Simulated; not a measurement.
# F6HgPd, r2SCAN with spin-orbit coupling: a self-consistent calculation at fixed positions

Program: an electronic-structure code (development build), plane waves with its own PAW datasets. The cell is a known structure type with other elements put in, then strained and with its atoms displaced. It was generated, and needn't be a real material.

## Input

Lengths are in Å, energies in eV and positions fractional. Keys for the starting density, mixing and convergence are left out.

```yaml
crystal:
  lattice:
    - [5.005508, 0.151373, -0.022478]
    - [-2.371661, 4.159488, 0.056182]
    - [-2.480281, 1.385039, 4.87573]
  atoms:
    - { symbol: F, position: [0.248338, 0.096546, 0.750054] }
    - { symbol: F, position: [0.921279, 0.434304, 0.755386] }
    - { symbol: F, position: [0.58673, 0.75312, 0.7546] }
    - { symbol: F, position: [0.738194, 0.903991, 0.253361] }
    - { symbol: F, position: [0.055002, 0.577528, 0.234903] }
    - { symbol: F, position: [0.412755, 0.271186, 0.224559] }
    - { symbol: Hg, position: [0.477272, 0.473159, 0.502337] }
    - { symbol: Pd, position: [0.988719, 0.994177, 0.022156] }
kpoints:
  mp_grid: { grid: [4, 5, 4], shift: [0.0, 0.5, 0.5] }
magnetization:
  noncollinear: true
  spin_orbit: true
scf:
  occupations: { method: fermi_dirac, width: 0.0129 }
hamiltonian:
  pseudopotentials: { kind: paw_fr }
  xc: r2scan
basis:
  ecutwfc: 500
```

## Result

- Free energy: -25632.4850 eV per cell, -3204.0606 eV per atom (its zero depends on the PAW datasets)
- Energy extrapolated to zero smearing: -25632.4850 eV per cell
- Valence electrons: 80
- k-points at the start of the run: 40
- Spin: spinor wavefunctions, with every site's spin moment under 0.01 μB

Electrons near each atom are the smooth valence density's integral over a sphere (radii in Å: F 0.96, Hg 1.40, Pd 1.40). The spheres may overlap, only waves up to 11 Å⁻¹ are summed, and the values aren't ionic charges.

| Atom | Electrons |
|---|---|
| F 1 | 6.73 |
| F 2 | 6.69 |
| F 3 | 6.67 |
| F 4 | 6.71 |
| F 5 | 6.72 |
| F 6 | 6.71 |
| Hg 7 | 18.89 |
| Pd 8 | 17.29 |

Long-wave Fourier components of the smooth valence density, as its integral over the cell times exp(-iG·r), in electrons:

| h k l | d, Å | Re | Im |
|---|---|---|---|
| 0 0 1 | 4.848 | 0.25 | -1.62 |
| 1 0 0 | 4.235 | -1.00 | -0.37 |
| 1 -1 -1 | 4.048 | -1.65 | 2.04 |
| 0 1 0 | 4.038 | -2.84 | -1.56 |
| 1 0 -1 | 3.775 | 25.9 | 4.24 |
| 0 1 1 | 3.690 | 26.1 | 0.87 |
| 1 -1 0 | 3.603 | 28.1 | -0.43 |
| 1 0 1 | 2.812 | 23.0 | 0.29 |
| 1 -1 -2 | 2.773 | 22.4 | 3.72 |
| 0 1 -1 | 2.729 | 20.7 | 2.80 |
| 1 1 0 | 2.522 | 3.20 | 4.20 |
| 2 -1 -1 | 2.499 | 5.99 | 2.52 |
| 1 0 -2 | 2.428 | -0.01 | 0.29 |
| 0 0 2 | 2.424 | -8.91 | -4.48 |

This state isn't known to be the ground state.
